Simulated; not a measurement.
# Te8Be2, PBE: a self-consistent calculation at fixed positions

Program: an electronic-structure code (development build), plane waves with its own PAW datasets. The cell is a known structure type with other elements put in, at an estimated volume. It was generated, and needn't be a real material.

## Input

Lengths are in Å, energies in eV and positions fractional. Keys for the starting density, mixing and convergence are left out.

```yaml
crystal:
  lattice:
    - [0.0, 6.170543, 0.0]
    - [6.024136, -3.085272, 0.0]
    - [0.159834, 3.085272, -10.415006]
  atoms:
    - { symbol: Te, position: [0.107, 0.816, 0.606] }
    - { symbol: Te, position: [0.897, 0.684, 0.894] }
    - { symbol: Te, position: [0.893, 0.184, 0.394] }
    - { symbol: Te, position: [0.103, 0.316, 0.106] }
    - { symbol: Be, position: [0.178, 0.25, 0.25] }
    - { symbol: Be, position: [0.822, 0.75, 0.75] }
    - { symbol: Te, position: [0.461, 0.498, 0.286] }
    - { symbol: Te, position: [0.249, 0.002, 0.214] }
    - { symbol: Te, position: [0.539, 0.502, 0.714] }
    - { symbol: Te, position: [0.751, 0.998, 0.786] }
kpoints:
  mp_grid: { grid: [4, 3, 2], shift: [0.0, 0.5, 0.5] }
magnetization:
  spin_polarized: false
scf:
  occupations: { method: fermi_dirac, width: 0.0181 }
  lower_state_search: "off"
hamiltonian:
  pseudopotentials: { kind: paw }
  xc: pbe
basis:
  ecutwfc: 420
```

## Result

- Free energy: -56007.4480 eV per cell, -5600.7448 eV per atom (its zero depends on the PAW datasets)
- Energy extrapolated to zero smearing: -56007.4394 eV per cell
- Valence electrons: 132
- k-points at the start of the run: 12
- Spin: not polarised

Electrons near each atom are the smooth valence density's integral over a sphere (radii in Å: Te 1.40, Be 1.31). The spheres may overlap, only waves up to 11 Å⁻¹ are summed, and the values aren't ionic charges.

| Atom | Electrons |
|---|---|
| Te 1 | 14.18 |
| Te 2 | 14.18 |
| Te 3 | 14.18 |
| Te 4 | 14.18 |
| Be 5 | 5.10 |
| Be 6 | 5.10 |
| Te 7 | 14.18 |
| Te 8 | 14.18 |
| Te 9 | 14.18 |
| Te 10 | 14.18 |

Long-wave Fourier components of the smooth valence density, as its integral over the cell times exp(-iG·r), in electrons:

| h k l | d, Å | Re | Im |
|---|---|---|---|
| 1 0 1 | 5.320 | -28.0 | 0.00 |
| 1 -1 0 | 5.320 | 28.0 | 0.00 |
| 1 0 0 | 5.301 | 17.4 | 0.00 |
| 1 -1 1 | 5.301 | 17.4 | 0.00 |
| 0 1 1 | 5.249 | -37.9 | 0.00 |
| 0 0 2 | 5.207 | -37.4 | 0.00 |
| 0 1 -1 | 5.180 | 28.1 | 0.00 |
| 1 0 2 | 4.322 | -7.90 | 0.00 |
| 1 -1 -1 | 4.322 | -7.89 | 0.00 |
| 1 0 -1 | 4.293 | 36.5 | 0.00 |
| 1 -1 2 | 4.293 | -36.5 | 0.00 |
| 1 0 3 | 3.330 | 9.35 | 0.00 |
| 1 -1 -2 | 3.330 | -9.37 | 0.00 |
| 1 1 1 | 3.329 | -60.2 | 0.00 |

This state isn't known to be the ground state.
